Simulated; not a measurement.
# Li4Hg4, HSE06: a self-consistent calculation at fixed positions

Program: an electronic-structure code (development build), plane waves with its own PAW datasets. The cell is strained, with displaced atoms. It was generated, and needn't be a real material.

## Input

Lengths are in Å, energies in eV and positions fractional. Keys for the starting density, mixing and convergence are left out.

```yaml
crystal:
  lattice:
    - [6.474046, 3.167736, -0.00976]
    - [-0.035049, 6.40557, -0.037334]
    - [0.004454, -0.018667, 3.231968]
  atoms:
    - { symbol: Li, position: [0.287019, 0.143667, 0.368483] }
    - { symbol: Li, position: [0.289141, 0.616008, 0.502192] }
    - { symbol: Li, position: [0.721505, 0.412599, 0.480745] }
    - { symbol: Li, position: [0.755999, 0.87896, 0.505992] }
    - { symbol: Hg, position: [0.989532, 0.024904, 0.042039] }
    - { symbol: Hg, position: [0.997229, 0.457127, 0.934008] }
    - { symbol: Hg, position: [0.515233, 0.264267, 0.953503] }
    - { symbol: Hg, position: [0.501178, 0.75331, 0.10218] }
kpoints:
  mp_grid: { grid: [2, 2, 4], shift: [0, 0, 0] }
magnetization:
  spin_polarized: false
scf:
  occupations: { method: fermi_dirac, width: 0.0755 }
hamiltonian:
  pseudopotentials: { kind: paw }
  xc: hse06
basis:
  ecutwfc: 420
```

## Result

The hybrid ran on the mesh above. Its free energy and density were then corrected to a 3×3×6 mesh, by adding the change that a PBE run showed between the two meshes.

- Free energy: -56087.8317 eV per cell, -7010.9790 eV per atom (its zero depends on the PAW datasets)
- Valence electrons: 92
- k-points at the start of the run: 12
- Spin: not polarised

Electrons near each atom are the smooth valence density's integral over a sphere (radii in Å: Li 1.40, Hg 1.40). The spheres may overlap, only waves up to 11 Å⁻¹ are summed, and the values aren't ionic charges.

| Atom | Electrons |
|---|---|
| Li 1 | 3.06 |
| Li 2 | 2.92 |
| Li 3 | 3.16 |
| Li 4 | 2.83 |
| Hg 5 | 18.63 |
| Hg 6 | 18.65 |
| Hg 7 | 18.70 |
| Hg 8 | 18.70 |

Long-wave Fourier components of the smooth valence density, as its integral over the cell times exp(-iG·r), in electrons:

| h k l | d, Å | Re | Im |
|---|---|---|---|
| 1 0 0 | 6.491 | -1.57 | 3.44 |
| 0 1 0 | 5.769 | -1.43 | -7.17 |
| 1 1 0 | 5.719 | 3.16 | -6.42 |
| 1 -1 0 | 3.604 | 0.89 | 6.42 |
| 2 1 0 | 3.568 | -2.82 | -3.65 |
| 2 0 0 | 3.246 | 45.6 | 0.77 |
| 0 0 1 | 3.232 | 41.1 | -3.86 |
| 1 2 0 | 3.203 | 42.4 | 1.40 |
| 1 0 1 | 2.896 | 1.26 | 7.38 |
| 1 0 -1 | 2.890 | 3.83 | -4.38 |
| 0 2 0 | 2.884 | -1.36 | 5.03 |
| 2 2 0 | 2.860 | 0.13 | 8.83 |
| 0 1 -1 | 2.834 | -9.29 | 1.71 |
| 1 1 -1 | 2.825 | 12.6 | 2.92 |

This state isn't known to be the ground state.
